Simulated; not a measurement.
# AuF6K2Na, PBE: a self-consistent calculation at fixed positions

Program: an electronic-structure code (development build), plane waves with its own PAW datasets. The cell is a known structure type with other elements put in, then strained and with its atoms displaced. It was generated, and needn't be a real material.

## Input

Lengths are in Å, energies in eV and positions fractional. Keys for the starting density, mixing and convergence are left out.

```yaml
crystal:
  lattice:
    - [0.043375, 4.190206, 4.187071]
    - [4.22941, 0.010117, 4.220329]
    - [4.257136, 4.251191, -0.017609]
  atoms:
    - { symbol: Au, position: [0.99138, 0.015989, 0.988982] }
    - { symbol: F, position: [0.785364, 0.214009, 0.228751] }
    - { symbol: F, position: [0.263673, 0.750525, 0.206191] }
    - { symbol: F, position: [0.276464, 0.761904, 0.772049] }
    - { symbol: F, position: [0.776163, 0.191992, 0.797513] }
    - { symbol: F, position: [0.248749, 0.211269, 0.766279] }
    - { symbol: F, position: [0.763181, 0.781159, 0.250806] }
    - { symbol: K, position: [0.207353, 0.265197, 0.275] }
    - { symbol: K, position: [0.724618, 0.756785, 0.764085] }
    - { symbol: Na, position: [0.523055, 0.484372, 0.493774] }
kpoints:
  mp_grid: { grid: [4, 4, 4], shift: [0.0, 0.5, 0.5] }
magnetization:
  spin_polarized: false
scf:
  occupations: { method: fermi_dirac, width: 0.018 }
  lower_state_search: "off"
hamiltonian:
  pseudopotentials: { kind: paw }
  xc: pbe
basis:
  ecutwfc: 420
```

## Result

- Free energy: -22561.1876 eV per cell, -2256.1188 eV per atom (its zero depends on the PAW datasets)
- Energy extrapolated to zero smearing: -22561.1824 eV per cell
- Valence electrons: 88
- k-points at the start of the run: 32
- Spin: not polarised

Electrons near each atom are the smooth valence density's integral over a sphere (radii in Å: Au 1.40, F 0.96, K 1.40, Na 1.40). The spheres may overlap, only waves up to 11 Å⁻¹ are summed, and the values aren't ionic charges.

| Atom | Electrons |
|---|---|
| Au 1 | 19.26 |
| F 2 | 6.81 |
| F 3 | 6.71 |
| F 4 | 6.73 |
| F 5 | 6.92 |
| F 6 | 6.78 |
| F 7 | 6.75 |
| K 8 | 7.81 |
| K 9 | 7.83 |
| Na 10 | 8.41 |

Long-wave Fourier components of the smooth valence density, as its integral over the cell times exp(-iG·r), in electrons:

| h k l | d, Å | Re | Im |
|---|---|---|---|
| 0 0 1 | 4.910 | 13.1 | 0.70 |
| 1 1 1 | 4.882 | 15.6 | -0.14 |
| 0 1 0 | 4.867 | 14.2 | -1.48 |
| 1 0 0 | 4.816 | 9.67 | 1.83 |
| 0 1 1 | 4.221 | 21.8 | 3.89 |
| 1 0 1 | 4.215 | 22.0 | -2.19 |
| 1 1 0 | 4.212 | 21.8 | -3.50 |
| 1 1 2 | 3.008 | 18.9 | -0.12 |
| 0 1 -1 | 2.998 | 18.8 | -2.85 |
| 1 2 1 | 2.987 | 18.7 | 2.59 |
| 1 0 -1 | 2.976 | 16.4 | 2.59 |
| 2 1 1 | 2.962 | 16.6 | 0.88 |
| 1 -1 0 | 2.958 | 17.5 | 8.37 |
| 1 0 2 | 2.561 | 0.90 | 2.63 |

This state isn't known to be the ground state.
